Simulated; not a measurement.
# Rh3Ta, a composed functional: a self-consistent calculation at fixed positions

Program: an electronic-structure code (development build), plane waves with its own PAW datasets. The cell is strained, with displaced atoms. It was generated, and needn't be a real material.

## Input

Lengths are in Å, energies in eV and positions fractional. Keys for the starting density, mixing and convergence are left out.

```yaml
crystal:
  lattice:
    - [3.745229, 0.067207, 0.042556]
    - [0.067207, 3.865259, 0.100304]
    - [0.042556, 0.100304, 3.791497]
  atoms:
    - { symbol: Rh, position: [0.018505, 0.453103, 0.470775], spin: 1.0 }
    - { symbol: Rh, position: [0.488314, 0.953416, 0.469068], spin: 1.0 }
    - { symbol: Rh, position: [0.487425, 0.51717, 0.994457], spin: 1.0 }
    - { symbol: Ta, position: [0.013882, 0.026269, 0.967812], spin: 0.0 }
kpoints:
  mp_grid: { grid: [3, 3, 3], shift: [0, 0, 0] }
magnetization:
  spin_polarized: true
scf:
  occupations: { method: fermi_dirac }
hamiltonian:
  pseudopotentials: { kind: paw }
  xc:
    exchange: pbe
    correlation: pbe
    exx: { coeff: 0.489, omega: 0.257 }
basis:
  ecutwfc: 420
```

## Result

The hybrid ran on the mesh above. Its free energy and density were then corrected to a 5×5×5 mesh, by adding the change that a PBE run showed between the two meshes.

- Free energy: -29155.9466 eV per cell, -7288.9866 eV per atom (its zero depends on the PAW datasets)
- Valence electrons: 64
- k-points at the start of the run: 14
- Spin: collinear
- Total spin moment of the cell: about 0.3 μB

Electrons near each atom are the smooth valence density's integral over a sphere (radii in Å: Rh 1.40, Ta 1.40). The spheres may overlap, only waves up to 11 Å⁻¹ are summed, and the values aren't ionic charges. The spin moments are the program's own, from other spheres that don't overlap.

| Atom | Electrons | Spin moment, μB |
|---|---|---|
| Rh 1 | 16.84 | 0.18 |
| Rh 2 | 16.81 | 0.11 |
| Rh 3 | 16.82 | 0.12 |
| Ta 4 | 11.38 | -0.05 |

Long-wave Fourier components of the smooth valence density, as its integral over the cell times exp(-iG·r), in electrons:

| h k l | d, Å | Re | Im |
|---|---|---|---|
| 0 1 0 | 3.860 | -4.52 | -0.06 |
| 0 0 1 | 3.787 | -4.22 | -2.66 |
| 1 0 0 | 3.743 | -4.52 | -4.10 |
| 0 1 1 | 2.776 | -4.12 | 0.88 |
| 1 1 0 | 2.734 | -3.51 | -7.06 |
| 1 0 1 | 2.691 | -4.42 | 1.43 |
| 1 -1 0 | 2.642 | -3.24 | 8.08 |
| 0 1 -1 | 2.636 | -4.36 | -0.44 |
| 1 0 -1 | 2.634 | -3.96 | -0.33 |
| 1 1 1 | 2.274 | 26.4 | 6.88 |
| 1 -1 -1 | 2.188 | 24.6 | -6.61 |
| 1 1 -1 | 2.164 | 25.7 | -0.95 |
| 1 -1 1 | 2.146 | 25.4 | 0.84 |
| 0 2 0 | 1.930 | 19.4 | 4.60 |

This state isn't known to be the ground state.
